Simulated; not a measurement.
# Li2As2S6, a composed functional: a self-consistent calculation at fixed positions

Program: an electronic-structure code (development build), plane waves with its own PAW datasets. The cell is a known structure type with other elements put in, at an estimated volume. It was generated, and needn't be a real material.

## Input

Lengths are in Å, energies in eV and positions fractional. Keys for the starting density, mixing and convergence are left out.

```yaml
crystal:
  lattice:
    - [5.611303, 3.537227, 0.0]
    - [5.611303, -3.537227, 0.0]
    - [3.832331, 0.0, -5.358533]
  atoms:
    - { symbol: Li, position: [0.2407, 0.7593, 0.0] }
    - { symbol: Li, position: [0.7593, 0.2407, 0.0] }
    - { symbol: As, position: [0.1539, 0.1539, 0.4194] }
    - { symbol: As, position: [0.8461, 0.8461, 0.5806] }
    - { symbol: S, position: [0.7788, 0.2212, 0.5] }
    - { symbol: S, position: [0.2212, 0.7788, 0.5] }
    - { symbol: S, position: [0.1978, 0.1978, 0.6739] }
    - { symbol: S, position: [0.8022, 0.8022, 0.3261] }
    - { symbol: S, position: [0.3192, 0.3192, 0.0615] }
    - { symbol: S, position: [0.6808, 0.6808, 0.9385] }
kpoints:
  mp_grid: { grid: [3, 3, 4], shift: [0.0, 0.0, 0.0] }
magnetization:
  spin_polarized: false
scf:
  occupations: { method: fermi_dirac }
  lower_state_search: "off"
hamiltonian:
  pseudopotentials: { kind: paw }
  xc: { exchange: r2scan, correlation: pbe }
basis:
  ecutwfc: 500
```

## Result

- Free energy: -15577.7532 eV per cell, -1557.7753 eV per atom (its zero depends on the PAW datasets)
- Energy extrapolated to zero smearing: -15577.7532 eV per cell
- Valence electrons: 72
- k-points at the start of the run: 14
- Spin: not polarised

Electrons near each atom are the smooth valence density's integral over a sphere (radii in Å: Li 1.40, As 1.40, S 1.32). The spheres may overlap, only waves up to 11 Å⁻¹ are summed, and the values aren't ionic charges.

| Atom | Electrons |
|---|---|
| Li 1 | 2.53 |
| Li 2 | 2.53 |
| As 3 | 15.20 |
| As 4 | 15.20 |
| S 5 | 5.57 |
| S 6 | 5.57 |
| S 7 | 5.58 |
| S 8 | 5.58 |
| S 9 | 5.62 |
| S 10 | 5.62 |

Long-wave Fourier components of the smooth valence density, as its integral over the cell times exp(-iG·r), in electrons:

| h k l | d, Å | Re | Im |
|---|---|---|---|
| 0 1 0 | 5.592 | 15.7 | 0.00 |
| 1 0 0 | 5.592 | 15.7 | 0.00 |
| 0 0 1 | 5.359 | -22.4 | 0.00 |
| 1 1 1 | 5.325 | -2.52 | 0.00 |
| 0 1 1 | 4.821 | -23.9 | 0.00 |
| 1 0 1 | 4.821 | -23.9 | 0.00 |
| 1 1 0 | 4.564 | -8.16 | 0.00 |
| 1 -1 0 | 3.537 | 25.1 | 0.00 |
| 0 1 -1 | 3.322 | -9.30 | 0.00 |
| 1 0 -1 | 3.322 | -9.30 | 0.00 |
| 1 2 1 | 3.307 | 20.0 | 0.00 |
| 2 1 1 | 3.307 | 20.0 | 0.00 |
| 1 1 2 | 3.294 | 22.6 | 0.00 |
| 1 -1 1 | 2.952 | -13.8 | 0.00 |

This state isn't known to be the ground state.
